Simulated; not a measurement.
# Cr2Se2, a composed functional: a self-consistent calculation at fixed positions

Program: an electronic-structure code (development build), plane waves with its own PAW datasets. The cell is a known structure type with other elements put in, then strained and with its atoms displaced. It was generated, and needn't be a real material.

## Input

Lengths are in Å, energies in eV and positions fractional. Keys for the starting density, mixing and convergence are left out.

```yaml
crystal:
  lattice:
    - [3.50922, -0.144939, -0.09932]
    - [-1.880131, 3.27745, -0.123071]
    - [-0.165744, -0.332844, 6.140365]
  atoms:
    - { symbol: Cr, position: [0.986105, 0.966974, 0.992785], spin: 3.0 }
    - { symbol: Cr, position: [0.996206, 0.958766, 0.503624], spin: 3.0 }
    - { symbol: Se, position: [0.342205, 0.676078, 0.265506] }
    - { symbol: Se, position: [0.717101, 0.330298, 0.748753] }
kpoints:
  mp_grid: { grid: [6, 6, 3], shift: [0, 0, 0] }
magnetization:
  spin_polarized: true
scf:
  occupations: { method: gaussian, width: 0.0575 }
hamiltonian:
  pseudopotentials: { kind: paw }
  xc:
    exchange: pbe
    correlation: pbe
    exx: [{ coeff: 0.192, omega: 0.807 }, { coeff: 0.082 }]
basis:
  ecutwfc: 420
```

## Result

- Free energy: -17695.9144 eV per cell, -4423.9786 eV per atom (its zero depends on the PAW datasets)
- Energy extrapolated to zero smearing: -17695.9143 eV per cell
- Valence electrons: 60
- k-points at the start of the run: 56
- Spin: collinear
- Total spin moment of the cell: about 8.0 μB

Electrons near each atom are the smooth valence density's integral over a sphere (radii in Å: Cr 1.40, Se 1.40). The spheres may overlap, only waves up to 11 Å⁻¹ are summed, and the values aren't ionic charges. The spin moments are the program's own, from other spheres that don't overlap.

| Atom | Electrons | Spin moment, μB |
|---|---|---|
| Cr 1 | 13.22 | 3.55 |
| Cr 2 | 13.42 | 3.30 |
| Se 3 | 15.32 | -0.06 |
| Se 4 | 15.34 | -0.06 |

Long-wave Fourier components of the smooth valence density, as the integral over the cell of the density times exp(-iG·r), in electrons:

| h k l | d, Å | Re | Im |
|---|---|---|---|
| 0 0 1 | 6.105 | -1.53 | 0.91 |
| 0 1 0 | 3.182 | 8.44 | 4.74 |
| 1 -1 0 | 3.180 | 4.91 | -1.05 |
| 0 0 2 | 3.052 | -2.90 | 2.42 |
| 0 1 -1 | 2.960 | -18.4 | -1.55 |
| 1 0 0 | 2.960 | 10.5 | 2.59 |
| 1 -1 -1 | 2.821 | -15.2 | 2.28 |
| 1 -1 1 | 2.820 | 16.7 | -1.88 |
| 1 0 -1 | 2.779 | 19.3 | -2.80 |
| 0 1 1 | 2.701 | 18.4 | -1.06 |
| 1 0 1 | 2.561 | -17.1 | 5.14 |
| 0 1 -2 | 2.337 | 25.2 | 3.96 |
| 1 0 -2 | 2.245 | 20.0 | 0.02 |
| 1 -1 -2 | 2.203 | 26.7 | -3.89 |

This state isn't known to be the ground state.
